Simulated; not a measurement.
# CdTiO3, B3LYP: a self-consistent calculation at fixed positions

Program: an electronic-structure code (development build), plane waves with its own PAW datasets. The cell is strained, with displaced atoms. It was generated, and needn't be a real material.

## Input

Lengths are in Å, energies in eV and positions fractional. Keys for the starting density, mixing and convergence are left out.

```yaml
crystal:
  lattice:
    - [3.84787, -0.074653, -0.093854]
    - [-0.074653, 3.705859, -0.008607]
    - [-0.093854, -0.008607, 3.67671]
  atoms:
    - { symbol: Cd, position: [0.981236, 0.993197, 0.993024] }
    - { symbol: Ti, position: [0.505959, 0.485522, 0.494087], spin: 1.0 }
    - { symbol: O, position: [0.987923, 0.012363, 0.504485] }
    - { symbol: O, position: [0.484494, 0.985755, 0.979619] }
    - { symbol: O, position: [0.98843, 0.490285, 0.022019] }
kpoints:
  mp_grid: { grid: [5, 5, 5], shift: [0, 0, 0] }
magnetization:
  spin_polarized: true
scf:
  occupations: { method: fermi_dirac, width: 0.079 }
hamiltonian:
  pseudopotentials: { kind: paw }
  xc: b3lyp
basis:
  ecutwfc: 420
```

## Result

- Free energy: -12473.1633 eV per cell, -2494.6327 eV per atom (its zero depends on the PAW datasets)
- Energy extrapolated to zero smearing: -12473.1595 eV per cell
- Valence electrons: 50
- k-points at the start of the run: 63
- Spin: collinear
- Total spin moment of the cell: about 1.3 μB

Electrons near each atom are the smooth valence density's integral over a sphere (radii in Å: Cd 1.40, Ti 1.40, O 0.95). The spheres may overlap, only waves up to 11 Å⁻¹ are summed, and the values aren't ionic charges. The spin moments are the program's own, from other spheres that don't overlap.

| Atom | Electrons | Spin moment, μB |
|---|---|---|
| Cd 1 | 20.95 | -0.05 |
| Ti 2 | 10.23 | 1.28 |
| O 3 | 5.90 | -0.01 |
| O 4 | 5.80 | -0.10 |
| O 5 | 5.87 | -0.03 |

Long-wave Fourier components of the smooth valence density, as its integral over the cell times exp(-iG·r), in electrons:

| h k l | d, Å | Re | Im |
|---|---|---|---|
| 1 0 0 | 3.842 | 11.9 | 2.39 |
| 0 1 0 | 3.704 | 11.9 | -0.36 |
| 0 0 1 | 3.673 | 11.8 | 0.43 |
| 1 0 -1 | 2.724 | 14.8 | 1.00 |
| 1 -1 0 | 2.721 | 14.7 | 0.63 |
| 0 1 -1 | 2.616 | 14.4 | -0.43 |
| 1 1 0 | 2.615 | 14.4 | 0.96 |
| 0 1 1 | 2.600 | 14.1 | 3.51 |
| 1 0 1 | 2.591 | 14.3 | 0.54 |
| 1 -1 -1 | 2.220 | -5.32 | 0.49 |
| 1 1 -1 | 2.170 | -5.30 | -0.09 |
| 1 -1 1 | 2.155 | -5.28 | 1.23 |
| 1 1 1 | 2.093 | -5.14 | 0.63 |
| 2 0 0 | 1.921 | 21.9 | 3.12 |

This state isn't known to be the ground state. A hybrid can settle in a wrong state on a partly filled d or f shell, so these values are doubtful.
